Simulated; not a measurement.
# MnBiCa3, PBE: a self-consistent calculation at fixed positions

Program: an electronic-structure code (development build), plane waves with its own PAW datasets. The cell is a known structure type with other elements put in, at an estimated volume. It was generated, and needn't be a real material.

## Input

Lengths are in Å, energies in eV and positions fractional. Keys for the starting density, mixing and convergence are left out.

```yaml
crystal:
  lattice:
    - [4.935063, 0.0, 0.0]
    - [0.0, 4.935063, 0.0]
    - [0.0, 0.0, 4.935063]
  atoms:
    - { symbol: Mn, position: [0.5, 0.5, 0.5] }
    - { symbol: Bi, position: [0.0, 0.0, 0.0] }
    - { symbol: Ca, position: [0.0, 0.5, 0.5] }
    - { symbol: Ca, position: [0.5, 0.0, 0.5] }
    - { symbol: Ca, position: [0.5, 0.5, 0.0] }
kpoints:
  mp_grid: { grid: [4, 4, 4], shift: [0.5, 0.5, 0.5] }
magnetization:
  spin_polarized: false
scf:
  occupations: { method: fermi_dirac, width: 0.1134 }
  lower_state_search: "off"
hamiltonian:
  pseudopotentials: { kind: paw }
  xc: pbe
basis:
  ecutwfc: 420
```

## Result

- Free energy: -21743.4889 eV per cell, -4348.6978 eV per atom (its zero depends on the PAW datasets)
- Energy extrapolated to zero smearing: -21743.3432 eV per cell
- Valence electrons: 60
- k-points at the start of the run: 4
- Spin: not polarised

Electrons near each atom are the smooth valence density's integral over a sphere (radii in Å: Mn 1.40, Bi 1.40, Ca 1.40). The spheres may overlap, only waves up to 11 Å⁻¹ are summed, and the values aren't ionic charges.

| Atom | Electrons |
|---|---|
| Mn 1 | 14.90 |
| Bi 2 | 12.94 |
| Ca 3 | 8.78 |
| Ca 4 | 8.78 |
| Ca 5 | 8.78 |

Long-wave Fourier components of the smooth valence density, as its integral over the cell times exp(-iG·r), in electrons:

| h k l | d, Å | Re | Im |
|---|---|---|---|
| 0 0 1 | 4.935 | -9.22 | 0.00 |
| 0 1 0 | 4.935 | -9.22 | 0.00 |
| 1 0 0 | 4.935 | -9.22 | 0.00 |
| 0 1 1 | 3.490 | 14.4 | 0.00 |
| 0 1 -1 | 3.490 | 14.4 | 0.00 |
| 1 0 1 | 3.490 | 14.4 | 0.00 |
| 1 0 -1 | 3.490 | 14.4 | 0.00 |
| 1 1 0 | 3.490 | 14.4 | 0.00 |
| 1 -1 0 | 3.490 | 14.4 | 0.00 |
| 1 1 1 | 2.849 | 13.5 | 0.00 |
| 1 1 -1 | 2.849 | 13.5 | 0.00 |
| 1 -1 1 | 2.849 | 13.5 | 0.00 |
| 1 -1 -1 | 2.849 | 13.5 | 0.00 |
| 0 0 2 | 2.467 | 29.3 | 0.00 |

This state isn't known to be the ground state.
